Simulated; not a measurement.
# NaScSe2, LDA with spin-orbit coupling: a self-consistent calculation at fixed positions

Program: an electronic-structure code (development build), plane waves with its own PAW datasets. The cell is strained, with displaced atoms. It was generated, and needn't be a real material.

## Input

Lengths are in Å, energies in eV and positions fractional. Keys for the starting density, mixing and convergence are left out.

```yaml
crystal:
  lattice:
    - [1.961673, 3.410328, 0.015934]
    - [-1.986617, 3.42473, 0.003944]
    - [0.029431, -2.258136, 6.891637]
  atoms:
    - { symbol: Na, position: [0.940047, 0.064262, 0.029123] }
    - { symbol: Sc, position: [0.46546, 0.519926, 0.467799] }
    - { symbol: Se, position: [0.197858, 0.295354, 0.742883] }
    - { symbol: Se, position: [0.754273, 0.797113, 0.312216] }
kpoints:
  mp_grid: { grid: [5, 5, 3], shift: [0.5, 0.0, 0.0] }
magnetization:
  noncollinear: true
  spin_orbit: true
scf:
  occupations: { method: cold, width: 0.0771 }
hamiltonian:
  pseudopotentials: { kind: paw_fr }
  xc: lda
basis:
  ecutwfc: 420
```

## Result

- Free energy: -14328.1517 eV per cell, -3582.0379 eV per atom (its zero depends on the PAW datasets)
- Energy extrapolated to zero smearing: -14328.1517 eV per cell
- Valence electrons: 52
- k-points at the start of the run: 38
- Spin: spinor wavefunctions, with every site's spin moment under 0.01 μB

Electrons near each atom are the smooth valence density's integral over a sphere (radii in Å: Na 1.40, Sc 1.40, Se 1.40). The spheres may overlap, only waves up to 11 Å⁻¹ are summed, and the values aren't ionic charges.

| Atom | Electrons |
|---|---|
| Na 1 | 8.26 |
| Sc 2 | 9.62 |
| Se 3 | 14.95 |
| Se 4 | 15.26 |

Long-wave Fourier components of the smooth valence density, as its integral over the cell times exp(-iG·r), in electrons:

| h k l | d, Å | Re | Im |
|---|---|---|---|
| 0 0 1 | 6.898 | -7.55 | -2.18 |
| 0 0 2 | 3.449 | -7.34 | 7.57 |
| 0 1 0 | 3.382 | -0.30 | -1.87 |
| 1 1 -1 | 3.369 | 0.86 | 1.82 |
| 1 0 0 | 3.367 | 3.85 | 1.75 |
| 0 1 -1 | 3.258 | -9.32 | -1.03 |
| 1 1 0 | 3.251 | -8.87 | 3.59 |
| 1 0 -1 | 3.229 | -9.24 | -3.54 |
| 1 0 1 | 2.857 | 31.4 | 3.24 |
| 0 1 1 | 2.856 | 29.8 | -12.4 |
| 1 1 -2 | 2.844 | 31.8 | 4.49 |
| 0 1 -2 | 2.644 | 9.77 | 3.02 |
| 1 1 1 | 2.643 | 8.22 | -5.30 |
| 1 0 -2 | 2.620 | 3.62 | 7.67 |

This state isn't known to be the ground state.
